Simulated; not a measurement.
# AgMgSb, r2SCAN: a self-consistent calculation at fixed positions

Program: an electronic-structure code (development build), plane waves with its own PAW datasets. The cell is strained, with displaced atoms. It was generated, and needn't be a real material.

## Input

Lengths are in Å, energies in eV and positions fractional. Keys for the starting density, mixing and convergence are left out.

```yaml
crystal:
  lattice:
    - [0.003313, 3.343512, 3.354878]
    - [3.333059, 0.002602, 3.35559]
    - [3.344098, 3.355263, -0.008437]
  atoms:
    - { symbol: Ag, position: [0.243966, 0.232211, 0.250336] }
    - { symbol: Mg, position: [0.515607, 0.511992, 0.476228] }
    - { symbol: Sb, position: [0.016536, 0.989686, 0.979516] }
kpoints:
  mp_grid: { grid: [5, 5, 5], shift: [0.5, 0.0, 0.0] }
magnetization:
  spin_polarized: false
scf:
  occupations: { method: fermi_dirac, width: 0.0139 }
  lower_state_search: "off"
hamiltonian:
  pseudopotentials: { kind: paw }
  xc: r2scan
basis:
  ecutwfc: 500
```

## Result

- Free energy: -16030.1504 eV per cell, -5343.3835 eV per atom (its zero depends on the PAW datasets)
- Energy extrapolated to zero smearing: -16030.1500 eV per cell
- Valence electrons: 44
- k-points at the start of the run: 63
- Spin: not polarised

Electrons near each atom are the smooth valence density's integral over a sphere (radii in Å: Ag 1.40, Mg 1.40, Sb 1.40). The spheres may overlap, only waves up to 11 Å⁻¹ are summed, and the values aren't ionic charges.

| Atom | Electrons |
|---|---|
| Ag 1 | 18.15 |
| Mg 2 | 8.71 |
| Sb 3 | 13.10 |

Long-wave Fourier components of the smooth valence density, as the integral over the cell of the density times exp(-iG·r), in electrons:

| h k l | d, Å | Re | Im |
|---|---|---|---|
| 0 0 1 | 3.878 | 2.89 | -14.5 |
| 1 1 1 | 3.865 | 0.70 | 15.7 |
| 0 1 0 | 3.861 | 4.56 | -13.3 |
| 1 0 0 | 3.860 | 3.44 | -15.0 |
| 1 1 0 | 3.359 | 3.46 | -3.70 |
| 1 0 1 | 3.348 | 3.41 | 0.14 |
| 0 1 1 | 3.337 | 3.29 | 0.90 |
| 0 1 -1 | 2.375 | 23.4 | -0.69 |
| 1 0 -1 | 2.370 | 23.2 | -2.75 |
| 1 1 2 | 2.369 | 23.2 | 3.79 |
| 2 1 1 | 2.368 | 23.3 | 1.02 |
| 1 2 1 | 2.365 | 23.1 | 3.06 |
| 1 -1 0 | 2.358 | 23.3 | -2.06 |
| 1 1 -1 | 2.027 | 1.63 | -7.48 |

This state isn't known to be the ground state.
